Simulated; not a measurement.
# TbAg, PBE: a self-consistent calculation at fixed positions

Program: an electronic-structure code (development build), plane waves with its own PAW datasets. The cell is strained, with displaced atoms. It was generated, and needn't be a real material.

## Input

Lengths are in Å, energies in eV and positions fractional. Keys for the starting density, mixing and convergence are left out.

```yaml
crystal:
  lattice:
    - [3.601426, 0.103842, -0.045116]
    - [0.103842, 3.643791, 0.063916]
    - [-0.045291, 0.064164, 3.671278]
  atoms:
    - { symbol: Tb, position: [0.468403, 0.477211, 0.512133] }
    - { symbol: Ag, position: [0.022584, 0.128824, 0.946495] }
kpoints:
  mp_grid: { grid: [5, 5, 5], shift: [0.0, 0.0, 0.0] }
magnetization:
  spin_polarized: false
scf:
  occupations: { method: fermi_dirac, width: 0.0173 }
  lower_state_search: "off"
hamiltonian:
  pseudopotentials: { kind: paw }
  xc: pbe
basis:
  ecutwfc: 420
```

## Result

- Free energy: -17528.7924 eV per cell, -8764.3962 eV per atom (its zero depends on the PAW datasets)
- Energy extrapolated to zero smearing: -17528.7842 eV per cell
- Valence electrons: 38
- k-points at the start of the run: 63
- Spin: not polarised

Electrons near each atom are the smooth valence density's integral over a sphere (radii in Å: Tb 1.40, Ag 1.40). The spheres may overlap, only waves up to 11 Å⁻¹ are summed, and the values aren't ionic charges.

| Atom | Electrons |
|---|---|
| Tb 1 | 16.96 |
| Ag 2 | 18.21 |

Long-wave Fourier components of the smooth valence density, as the integral over the cell of the density times exp(-iG·r), in electrons:

| h k l | d, Å | Re | Im |
|---|---|---|---|
| 0 0 1 | 3.669 | 0.27 | 5.76 |
| 0 1 0 | 3.638 | -3.29 | -12.2 |
| 1 0 0 | 3.596 | 1.16 | -4.61 |
| 1 1 0 | 2.635 | 16.4 | -5.71 |
| 0 1 1 | 2.631 | 20.5 | -4.44 |
| 1 0 -1 | 2.603 | 19.9 | -2.35 |
| 0 1 -1 | 2.538 | 14.3 | -7.74 |
| 1 0 1 | 2.535 | 20.7 | 3.35 |
| 1 -1 0 | 2.486 | 18.3 | 7.19 |
| 1 1 1 | 2.147 | -0.85 | -7.47 |
| 1 1 -1 | 2.133 | -5.29 | -12.1 |
| 1 -1 -1 | 2.100 | 0.10 | 1.78 |
| 1 -1 1 | 2.018 | -3.41 | 7.24 |
| 0 0 2 | 1.834 | 12.4 | 3.55 |

This state isn't known to be the ground state. Spin polarisation was switched off, and a magnetic state may lie much lower.
